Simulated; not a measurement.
# SbLa, PBE: a self-consistent calculation at fixed positions

Program: an electronic-structure code (development build), plane waves with its own PAW datasets. The system is an isolated atom, molecule or cluster in a periodic box.

## Input

Lengths are in Å, energies in eV and positions fractional. Keys for the starting density, mixing and convergence are left out.

```yaml
crystal:
  lattice:
    - [11.427457, 0.0, 0.0]
    - [0.0, 11.427457, 0.0]
    - [0.0, 0.0, 11.427457]
  atoms:
    - { symbol: Sb, position: [0.5, 0.5, 0.34626424], spin: 0.37 }
    - { symbol: La, position: [0.5, 0.5, 0.65373576] }
kpoints:
  mp_grid: { grid: [1, 1, 1], shift: [0.0, 0.0, 0.0] }
magnetization:
  spin_polarized: true
scf:
  occupations: { method: fermi_dirac }
  lower_state_search: "off"
hamiltonian:
  pseudopotentials: { kind: paw }
  xc: pbe
basis:
  ecutwfc: 420
```

## Result

- Free energy: -12729.6973 eV per cell, -6364.8487 eV per atom (its zero depends on the PAW datasets)
- Valence electrons: 26
- Spin: collinear
- Total spin moment of the cell: about 0.0 μB

Electrons near each atom are the smooth valence density's integral over a sphere (radii in Å: Sb 1.40, La 1.40). The spheres may overlap, only waves up to 11 Å⁻¹ are summed, and the values aren't ionic charges. The spin moments are the program's own, from other spheres that don't overlap.

| Atom | Electrons | Spin moment, μB |
|---|---|---|
| Sb 1 | 12.89 | 0.87 |
| La 2 | 8.13 | -0.68 |

Long-wave Fourier components of the smooth valence density, as its integral over the cell times exp(-iG·r), in electrons:

| h k l | d, Å | Re | Im |
|---|---|---|---|
| 0 0 1 | 11.428 | -14.0 | -4.08 |
| 0 1 0 | 11.428 | -24.4 | 0.00 |
| 1 0 0 | 11.428 | -24.4 | 0.00 |
| 0 1 1 | 8.080 | 13.2 | 4.11 |
| 0 1 -1 | 8.080 | 13.2 | -4.11 |
| 1 0 1 | 8.080 | 13.2 | 4.11 |
| 1 0 -1 | 8.080 | 13.2 | -4.11 |
| 1 1 0 | 8.080 | 22.9 | 0.00 |
| 1 -1 0 | 8.080 | 22.9 | 0.00 |
| 1 1 1 | 6.598 | -12.4 | -4.12 |
| 1 1 -1 | 6.598 | -12.4 | 4.12 |
| 1 -1 1 | 6.598 | -12.4 | -4.12 |
| 1 -1 -1 | 6.598 | -12.4 | 4.12 |
| 0 0 2 | 5.714 | -7.00 | 4.68 |

This state isn't known to be the ground state.
